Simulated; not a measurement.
# Ag2Ho2, PBE: a self-consistent calculation at fixed positions

Program: an electronic-structure code (development build), plane waves with its own PAW datasets. The cell matches entry 1509379 of the Crystallography Open Database, at 1.005 times its volume per atom.

## Input

Lengths are in Å, energies in eV and positions fractional. Keys for the starting density, mixing and convergence are left out.

```yaml
crystal:
  lattice:
    - [3.59152964, 0.0, 0.0]
    - [0.0, 7.18305928, 0.0]
    - [0.0, 0.0, 3.59152964]
  atoms:
    - { symbol: Ag, position: [0.0, 0.0, 0.0] }
    - { symbol: Ag, position: [0.0, 0.5, 0.0] }
    - { symbol: Ho, position: [0.5, 0.25, 0.5], spin: 4.0 }
    - { symbol: Ho, position: [0.5, 0.75, 0.5], spin: -4.0 }
kpoints:
  mp_grid: { grid: [5, 3, 5], shift: [0.0, 0.5, 0.0] }
magnetization:
  spin_polarized: true
scf:
  occupations: { method: fermi_dirac }
hamiltonian:
  pseudopotentials: { kind: paw }
  xc: pbe
basis:
  ecutwfc: 420
```

## Result

- Free energy: -37821.1587 eV per cell, -9455.2897 eV per atom (its zero depends on the PAW datasets)
- Energy extrapolated to zero smearing: -37821.0351 eV per cell
- Valence electrons: 80
- k-points at the start of the run: 38 (the crystal's symmetry wasn't imposed)
- Spin: collinear
- Total spin moment of the cell: about 0.0 μB

Electrons near each atom are the smooth valence density's integral over a sphere (radii in Å: Ag 1.40, Ho 1.40). The spheres may overlap, only waves up to 11 Å⁻¹ are summed, and the values aren't ionic charges. The spin moments are the program's own, from other spheres that don't overlap.

| Atom | Electrons | Spin moment, μB |
|---|---|---|
| Ag 1 | 18.16 | 0.00 |
| Ag 2 | 18.16 | 0.00 |
| Ho 3 | 18.87 | 3.55 |
| Ho 4 | 18.87 | -3.55 |

Long-wave Fourier components of the smooth valence density, as its integral over the cell times exp(-iG·r), in electrons:

| h k l | d, Å | Re | Im |
|---|---|---|---|
| 0 0 1 | 3.591 | -1.75 | 0.00 |
| 0 2 0 | 3.591 | -1.75 | 0.00 |
| 1 0 0 | 3.591 | -1.75 | 0.00 |
| 0 2 1 | 2.540 | 45.7 | 0.00 |
| 0 2 -1 | 2.540 | 45.7 | 0.00 |
| 1 0 1 | 2.540 | 45.7 | 0.00 |
| 1 0 -1 | 2.540 | 45.7 | 0.00 |
| 1 2 0 | 2.540 | 45.7 | 0.00 |
| 1 -2 0 | 2.540 | 45.7 | 0.00 |
| 1 2 1 | 2.074 | -2.37 | 0.00 |
| 1 2 -1 | 2.074 | -2.37 | 0.00 |
| 1 -2 1 | 2.074 | -2.36 | 0.00 |
| 1 -2 -1 | 2.074 | -2.37 | 0.00 |
| 0 0 2 | 1.796 | 30.4 | 0.00 |

This state isn't known to be the ground state. An open f shell has many self-consistent states, and a run often ends in a higher one.
